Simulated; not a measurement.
# Mo2InO8Na, revPBE: a self-consistent calculation at fixed positions

Program: an electronic-structure code (development build), plane waves with its own PAW datasets. The cell is a known structure type with other elements put in, at an estimated volume. It was generated, and needn't be a real material.

## Input

Lengths are in Å, energies in eV and positions fractional. Keys for the starting density, mixing and convergence are left out.

```yaml
crystal:
  lattice:
    - [5.503176, 0.0, 0.0]
    - [-2.751588, 4.76589, 0.0]
    - [0.0, 0.0, 7.211743]
  atoms:
    - { symbol: Mo, position: [0.3333, 0.6667, 0.24013] }
    - { symbol: Mo, position: [0.6667, 0.3333, 0.75987] }
    - { symbol: In, position: [0.0, 0.0, 0.0] }
    - { symbol: O, position: [0.3333, 0.6667, 0.4935] }
    - { symbol: O, position: [0.6667, 0.3333, 0.5065] }
    - { symbol: Na, position: [0.0, 0.0, 0.5] }
    - { symbol: O, position: [0.151, 0.302, 0.1738] }
    - { symbol: O, position: [0.698, 0.849, 0.1738] }
    - { symbol: O, position: [0.151, 0.849, 0.1738] }
    - { symbol: O, position: [0.302, 0.151, 0.8262] }
    - { symbol: O, position: [0.849, 0.698, 0.8262] }
    - { symbol: O, position: [0.849, 0.151, 0.8262] }
kpoints:
  mp_grid: { grid: [4, 4, 3], shift: [0.0, 0.0, 0.0] }
magnetization:
  spin_polarized: false
scf:
  occupations: { method: tetrahedron }
  lower_state_search: "off"
hamiltonian:
  pseudopotentials: { kind: paw }
  xc: revpbe
basis:
  ecutwfc: 420
```

## Result

- Free energy: -21563.6643 eV per cell, -1796.9720 eV per atom (its zero depends on the PAW datasets)
- Valence electrons: 98
- k-points at the start of the run: 17
- Spin: not polarised

Electrons near each atom are the smooth valence density's integral over a sphere (radii in Å: Mo 1.40, In 1.40, O 0.95, Na 1.40). The spheres may overlap, only waves up to 11 Å⁻¹ are summed, and the values aren't ionic charges.

| Atom | Electrons |
|---|---|
| Mo 1 | 13.99 |
| Mo 2 | 13.99 |
| In 3 | 13.12 |
| O 4 | 5.60 |
| O 5 | 5.60 |
| Na 6 | 8.09 |
| O 7 | 5.84 |
| O 8 | 5.84 |
| O 9 | 5.84 |
| O 10 | 5.84 |
| O 11 | 5.84 |
| O 12 | 5.84 |

Long-wave Fourier components of the smooth valence density, as its integral over the cell times exp(-iG·r), in electrons:

| h k l | d, Å | Re | Im |
|---|---|---|---|
| 0 0 1 | 7.212 | 9.00 | 0.00 |
| 1 -1 0 | 4.766 | 10.9 | 0.00 |
| 0 1 0 | 4.766 | 10.9 | 0.00 |
| 1 0 0 | 4.766 | 10.9 | 0.00 |
| 1 -1 1 | 3.976 | 33.3 | 0.00 |
| 1 -1 -1 | 3.976 | -12.4 | 0.00 |
| 0 1 1 | 3.976 | 33.3 | 0.00 |
| 0 1 -1 | 3.976 | -12.4 | 0.00 |
| 1 0 1 | 3.976 | -12.4 | 0.00 |
| 1 0 -1 | 3.976 | 33.3 | 0.00 |
| 0 0 2 | 3.606 | -9.15 | 0.00 |
| 1 -1 2 | 2.876 | 18.1 | 0.00 |
| 1 -1 -2 | 2.876 | 6.57 | 0.00 |
| 0 1 2 | 2.876 | 18.1 | 0.00 |

This state isn't known to be the ground state.
